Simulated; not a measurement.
# YOs, r2SCAN: a self-consistent calculation at fixed positions

Program: an electronic-structure code (development build), plane waves with its own PAW datasets. The cell is a known structure type with other elements put in, at an estimated volume. It was generated, and needn't be a real material.

## Input

Lengths are in Å, energies in eV and positions fractional. Keys for the starting density, mixing and convergence are left out.

```yaml
crystal:
  lattice:
    - [0.0, 2.698453, 2.698453]
    - [2.698453, 0.0, 2.698453]
    - [2.698453, 2.698453, 0.0]
  atoms:
    - { symbol: "Y", position: [0.0, 0.0, 0.0] }
    - { symbol: Os, position: [0.5, 0.5, 0.5] }
kpoints:
  mp_grid: { grid: [6, 6, 6], shift: [0.0, 0.0, 0.0] }
magnetization:
  spin_polarized: false
scf:
  occupations: { method: fermi_dirac, width: 0.0215 }
  lower_state_search: "off"
hamiltonian:
  pseudopotentials: { kind: paw }
  xc: r2scan
basis:
  ecutwfc: 500
```

## Result

- Free energy: -15255.2565 eV per cell, -7627.6283 eV per atom (its zero depends on the PAW datasets)
- Energy extrapolated to zero smearing: -15255.2519 eV per cell
- Valence electrons: 27
- k-points at the start of the run: 16
- Spin: not polarised

Electrons near each atom are the smooth valence density's integral over a sphere (radii in Å: Y 1.40, Os 1.40). The spheres may overlap, only waves up to 11 Å⁻¹ are summed, and the values aren't ionic charges.

| Atom | Electrons |
|---|---|
| Y 1 | 9.38 |
| Os 2 | 15.06 |

Long-wave Fourier components of the smooth valence density, as its integral over the cell times exp(-iG·r), in electrons:

| h k l | d, Å | Re | Im |
|---|---|---|---|
| 0 0 1 | 3.116 | -3.99 | 0.00 |
| 0 1 0 | 3.116 | -3.99 | 0.00 |
| 1 0 0 | 3.116 | -3.99 | 0.00 |
| 1 1 1 | 3.116 | -3.99 | 0.00 |
| 0 1 1 | 2.699 | 12.8 | 0.00 |
| 1 0 1 | 2.699 | 12.8 | 0.00 |
| 1 1 0 | 2.699 | 12.8 | 0.00 |
| 0 1 -1 | 1.908 | 7.23 | 0.00 |
| 1 0 -1 | 1.908 | 7.23 | 0.00 |
| 1 1 2 | 1.908 | 7.23 | 0.00 |
| 1 -1 0 | 1.908 | 7.23 | 0.00 |
| 1 2 1 | 1.908 | 7.23 | 0.00 |
| 2 1 1 | 1.908 | 7.23 | 0.00 |
| 0 1 2 | 1.627 | -1.57 | 0.00 |

This state isn't known to be the ground state.
